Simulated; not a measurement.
# ZnCsF3, PBE: a self-consistent calculation at fixed positions

Program: an electronic-structure code (development build), plane waves with its own PAW datasets. The cell is a known structure type with other elements put in, then strained and with its atoms displaced. It was generated, and needn't be a real material.

## Input

Lengths are in Å, energies in eV and positions fractional. Keys for the starting density, mixing and convergence are left out.

```yaml
crystal:
  lattice:
    - [4.406287, -0.128258, -0.066226]
    - [-0.128258, 4.450754, -0.071283]
    - [-0.066226, -0.071283, 4.497457]
  atoms:
    - { symbol: Zn, position: [0.505436, 0.475096, 0.513412] }
    - { symbol: Cs, position: [0.988328, 0.017489, 0.993426] }
    - { symbol: F, position: [0.46516, 0.519307, 0.98544] }
    - { symbol: F, position: [0.005153, 0.518673, 0.472348] }
    - { symbol: F, position: [0.475325, 0.993324, 0.528456] }
kpoints:
  mp_grid: { grid: [4, 4, 4], shift: [0.0, 0.0, 0.0] }
magnetization:
  spin_polarized: false
scf:
  occupations: { method: fermi_dirac }
  lower_state_search: "off"
hamiltonian:
  pseudopotentials: { kind: paw }
  xc: pbe
basis:
  ecutwfc: 420
```

## Result

- Free energy: -11418.5225 eV per cell, -2283.7045 eV per atom (its zero depends on the PAW datasets)
- Energy extrapolated to zero smearing: -11418.5225 eV per cell
- Valence electrons: 42
- k-points at the start of the run: 36
- Spin: not polarised

Electrons near each atom are the smooth valence density's integral over a sphere (radii in Å: Zn 1.40, Cs 1.40, F 0.96). The spheres may overlap, only waves up to 11 Å⁻¹ are summed, and the values aren't ionic charges.

| Atom | Electrons |
|---|---|
| Zn 1 | 10.82 |
| Cs 2 | 6.72 |
| F 3 | 6.66 |
| F 4 | 6.66 |
| F 5 | 6.66 |

Long-wave Fourier components of the smooth valence density, as its integral over the cell times exp(-iG·r), in electrons:

| h k l | d, Å | Re | Im |
|---|---|---|---|
| 0 0 1 | 4.494 | -10.6 | 1.67 |
| 0 1 0 | 4.443 | -10.6 | -0.31 |
| 1 0 0 | 4.399 | -10.6 | -1.86 |
| 1 -1 0 | 3.222 | 5.83 | -0.23 |
| 0 1 -1 | 3.213 | 6.02 | -0.13 |
| 1 0 -1 | 3.194 | 6.08 | 2.86 |
| 0 1 1 | 3.109 | 6.07 | 1.64 |
| 1 0 1 | 3.096 | 6.27 | -3.29 |
| 1 1 0 | 3.038 | 5.98 | 1.20 |
| 1 -1 1 | 2.620 | 9.21 | 5.70 |
| 1 -1 -1 | 2.617 | 9.24 | 3.40 |
| 1 1 -1 | 2.570 | 8.93 | -1.47 |
| 1 1 1 | 2.467 | 8.73 | 0.84 |
| 0 0 2 | 2.247 | 21.0 | -0.31 |

This state isn't known to be the ground state.
